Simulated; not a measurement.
# S2TlCo2KMgF3, r2SCAN +U: a self-consistent calculation at fixed positions

Program: an electronic-structure code (development build), plane waves with its own PAW datasets. The cell is a stack of two films. It was generated, and needn't be a real material.

## Input

Lengths are in Å, energies in eV and positions fractional. Keys for the starting density, mixing and convergence are left out.

```yaml
crystal:
  lattice:
    - [3.912705, 0.000202, -0.002769]
    - [-0.946298, 7.978617, 0.007211]
    - [-0.003998, 0.004661, 5.651207]
  atoms:
    - { symbol: S, position: [0.577575, 0.038595, 0.069215] }
    - { symbol: S, position: [0.944081, 0.754515, 0.451691] }
    - { symbol: Tl, position: [0.265732, 0.39127, 0.253874] }
    - { symbol: Co, position: [0.989689, 0.853935, 0.144875], spin: 3.0 }
    - { symbol: Co, position: [0.527706, 0.933523, 0.399351], spin: 3.0 }
    - { symbol: K, position: [0.799643, 0.505246, 0.870366] }
    - { symbol: Mg, position: [0.296546, 0.805005, 0.681046] }
    - { symbol: F, position: [0.290853, 0.29777, 0.684029] }
    - { symbol: F, position: [0.306795, 0.998674, 0.873686] }
    - { symbol: F, position: [0.799522, 0.801552, 0.670714] }
kpoints:
  mp_grid: { grid: [5, 3, 3], shift: [0.5, 0.0, 0.0] }
magnetization:
  spin_polarized: true
  magnetic_field: -6.47
scf:
  occupations: { method: gaussian, width: 0.0117 }
hamiltonian:
  pseudopotentials: { kind: paw }
  xc: r2scan
  hubbard:
    projectors: all-electron-ortho-atomic
    sites: [{ species: Co, l: d, u_eff: 2.93 }]
basis:
  ecutwfc: 500
```

## Result

- Free energy: -29417.2957 eV per cell, -2941.7296 eV per atom (its zero depends on the PAW datasets)
- Energy extrapolated to zero smearing: -29417.2956 eV per cell
- Valence electrons: 99
- k-points at the start of the run: 23
- Spin: collinear
- Total spin moment of the cell: about -3.3 μB

Electrons near each atom are the smooth valence density's integral over a sphere (radii in Å: S 1.32, Tl 1.40, Co 1.39, K 1.40, Mg 1.40, F 0.96). The spheres may overlap, only waves up to 11 Å⁻¹ are summed, and the values aren't ionic charges. The spin moments are the program's own, from other spheres that don't overlap.

| Atom | Electrons | Spin moment, μB |
|---|---|---|
| S 1 | 6.61 | 0.02 |
| S 2 | 7.89 | -0.01 |
| Tl 3 | 11.16 | 0.01 |
| Co 4 | 17.08 | -1.59 |
| Co 5 | 17.07 | -1.60 |
| K 6 | 7.92 | 0.01 |
| Mg 7 | 10.73 | 0.01 |
| F 8 | 6.66 | 0.01 |
| F 9 | 6.97 | 0.02 |
| F 10 | 7.14 | -0.04 |

Long-wave Fourier components of the smooth valence density, as its integral over the cell times exp(-iG·r), in electrons:

| h k l | d, Å | Re | Im |
|---|---|---|---|
| 0 1 0 | 7.979 | 22.8 | 24.9 |
| 0 0 1 | 5.651 | -3.27 | -5.87 |
| 0 1 1 | 4.615 | -2.17 | -13.1 |
| 0 1 -1 | 4.608 | -4.35 | 1.56 |
| 0 2 0 | 3.989 | 3.09 | 42.9 |
| 1 0 0 | 3.885 | -2.51 | -10.0 |
| 1 -1 0 | 3.667 | 1.67 | -10.4 |
| 1 1 0 | 3.342 | -20.0 | 10.9 |
| 0 2 1 | 3.262 | 22.5 | -16.6 |
| 0 2 -1 | 3.257 | -2.76 | 2.98 |
| 1 0 -1 | 3.204 | 11.4 | 5.34 |
| 1 0 1 | 3.200 | 16.2 | -1.68 |
| 1 -1 -1 | 3.079 | -2.24 | -11.9 |
| 1 -1 1 | 3.074 | 14.7 | -19.0 |

This state isn't known to be the ground state.
